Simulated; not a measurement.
# K2Er2Se4, PBE: a self-consistent calculation at fixed positions

Program: an electronic-structure code (development build), plane waves with its own PAW datasets. The cell is a known structure type with other elements put in, at an estimated volume. It was generated, and needn't be a real material.

## Input

Lengths are in Å, energies in eV and positions fractional. Keys for the starting density, mixing and convergence are left out.

```yaml
crystal:
  lattice:
    - [2.09325048, 3.62561324, 0.0]
    - [-4.18650096, 7.25122647, 0.0]
    - [0.0, -2.41707285, 7.67999733]
  atoms:
    - { symbol: K, position: [0.5, 0.25, 0.5], spin: 0.0 }
    - { symbol: K, position: [0.5, 0.75, 0.5], spin: 0.0 }
    - { symbol: Er, position: [0.0, 0.0, 0.0], spin: 3.0 }
    - { symbol: Er, position: [0.0, 0.5, 0.0], spin: -3.0 }
    - { symbol: Se, position: [0.26353, 0.131765, 0.79059], spin: 0.0 }
    - { symbol: Se, position: [0.26353, 0.631765, 0.79059], spin: 0.0 }
    - { symbol: Se, position: [0.73647, 0.368235, 0.20941], spin: 0.0 }
    - { symbol: Se, position: [0.73647, 0.868235, 0.20941], spin: 0.0 }
kpoints:
  mp_grid: { grid: [5, 3, 3], shift: [0.0, 0.0, 0.5] }
magnetization:
  spin_polarized: true
scf:
  occupations: { method: fermi_dirac, width: 0.0309 }
hamiltonian:
  pseudopotentials: { kind: paw }
  xc: pbe
basis:
  ecutwfc: 420
```

## Result

- Free energy: -49139.5917 eV per cell, -6142.4490 eV per atom (its zero depends on the PAW datasets)
- Energy extrapolated to zero smearing: -49139.5890 eV per cell
- Valence electrons: 126
- k-points at the start of the run: 23
- Spin: collinear
- Total spin moment of the cell: about 0.0 μB

Electrons near each atom are the smooth valence density's integral over a sphere (radii in Å: K 1.40, Er 1.40, Se 1.40). The spheres may overlap, only waves up to 11 Å⁻¹ are summed, and the values aren't ionic charges. The spin moments are the program's own, from other spheres that don't overlap.

| Atom | Electrons | Spin moment, μB |
|---|---|---|
| K 1 | 7.84 | 0.00 |
| K 2 | 7.84 | 0.00 |
| Er 3 | 19.78 | 2.74 |
| Er 4 | 19.78 | -2.74 |
| Se 5 | 15.09 | 0.02 |
| Se 6 | 15.09 | -0.02 |
| Se 7 | 15.09 | -0.02 |
| Se 8 | 15.09 | 0.02 |

Long-wave Fourier components of the smooth valence density, as its integral over the cell times exp(-iG·r), in electrons:

| h k l | d, Å | Re | Im |
|---|---|---|---|
| 0 0 1 | 7.680 | 39.6 | 0.00 |
| 0 0 2 | 3.840 | 1.16 | 0.00 |
| 0 2 0 | 3.582 | 16.1 | 0.00 |
| 1 2 -1 | 3.582 | 16.1 | 0.00 |
| 1 0 0 | 3.582 | 16.0 | 0.00 |
| 0 2 -1 | 3.458 | -4.36 | 0.00 |
| 1 0 -1 | 3.458 | -4.36 | 0.00 |
| 1 2 0 | 3.458 | -4.36 | 0.00 |
| 0 2 1 | 3.068 | 81.4 | 0.00 |
| 1 0 1 | 3.068 | 81.4 | 0.00 |
| 1 2 -2 | 3.068 | 81.4 | 0.00 |
| 0 2 -2 | 2.849 | 0.83 | 0.00 |
| 1 0 -2 | 2.849 | 0.81 | 0.00 |
| 1 2 1 | 2.849 | 0.83 | 0.00 |

This state isn't known to be the ground state. An open f shell has many self-consistent states, and a run often ends in a higher one.
